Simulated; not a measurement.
# P2Bi2F2Ca2, PBE: a self-consistent calculation at fixed positions

Program: an electronic-structure code (development build), plane waves with its own PAW datasets. The cell is a known structure type with other elements put in, then strained and with its atoms displaced. It was generated, and needn't be a real material.

## Input

Lengths are in Å, energies in eV and positions fractional. Keys for the starting density, mixing and convergence are left out.

```yaml
crystal:
  lattice:
    - [2.776866, 2.870225, 0.10408]
    - [2.652688, -2.746046, -0.089141]
    - [-0.037878, -0.489901, -13.649325]
  atoms:
    - { symbol: P, position: [0.265982, 0.240136, 0.997858] }
    - { symbol: P, position: [0.751916, 0.760991, 0.994538] }
    - { symbol: Bi, position: [0.238339, 0.760002, 0.899987] }
    - { symbol: Bi, position: [0.733389, 0.242689, 0.098578] }
    - { symbol: F, position: [0.269676, 0.25709, 0.500859] }
    - { symbol: F, position: [0.761772, 0.758524, 0.495096] }
    - { symbol: Ca, position: [0.273708, 0.737712, 0.595759] }
    - { symbol: Ca, position: [0.728189, 0.233006, 0.396172] }
kpoints:
  mp_grid: { grid: [5, 5, 2], shift: [0.0, 0.0, 0.0] }
magnetization:
  spin_polarized: false
scf:
  occupations: { method: methfessel_paxton, width: 0.0572 }
  lower_state_search: "off"
hamiltonian:
  pseudopotentials: { kind: paw }
  xc: pbe
basis:
  ecutwfc: 420
```

## Result

- Free energy: -31551.5634 eV per cell, -3943.9454 eV per atom (its zero depends on the PAW datasets)
- Energy extrapolated to zero smearing: -31551.5628 eV per cell
- Valence electrons: 74
- k-points at the start of the run: 26
- Spin: not polarised

Electrons near each atom are the smooth valence density's integral over a sphere (radii in Å: P 1.39, Bi 1.40, F 0.96, Ca 1.40). The spheres may overlap, only waves up to 11 Å⁻¹ are summed, and the values aren't ionic charges.

| Atom | Electrons |
|---|---|
| P 1 | 5.46 |
| P 2 | 5.37 |
| Bi 3 | 13.43 |
| Bi 4 | 13.35 |
| F 5 | 6.72 |
| F 6 | 6.73 |
| Ca 7 | 8.38 |
| Ca 8 | 8.38 |

Long-wave Fourier components of the smooth valence density, as its integral over the cell times exp(-iG·r), in electrons:

| h k l | d, Å | Re | Im |
|---|---|---|---|
| 0 0 1 | 13.624 | 3.65 | -0.24 |
| 0 0 2 | 6.812 | 35.0 | 1.08 |
| 0 0 3 | 4.542 | -8.33 | 0.24 |
| 1 0 0 | 3.987 | -2.80 | 0.02 |
| 1 0 -1 | 3.882 | -18.0 | -0.80 |
| 0 1 0 | 3.813 | 1.68 | 0.00 |
| 1 0 1 | 3.774 | 20.3 | 1.17 |
| 0 1 1 | 3.716 | -17.5 | -0.87 |
| 0 1 -1 | 3.629 | 19.2 | 0.33 |
| 1 0 -2 | 3.522 | -6.33 | -2.01 |
| 0 0 4 | 3.406 | -7.69 | -0.22 |
| 0 1 2 | 3.393 | -5.25 | 1.64 |
| 1 0 2 | 3.365 | 3.69 | 1.13 |
| 0 1 -2 | 3.265 | 6.24 | -0.83 |

This state isn't known to be the ground state.
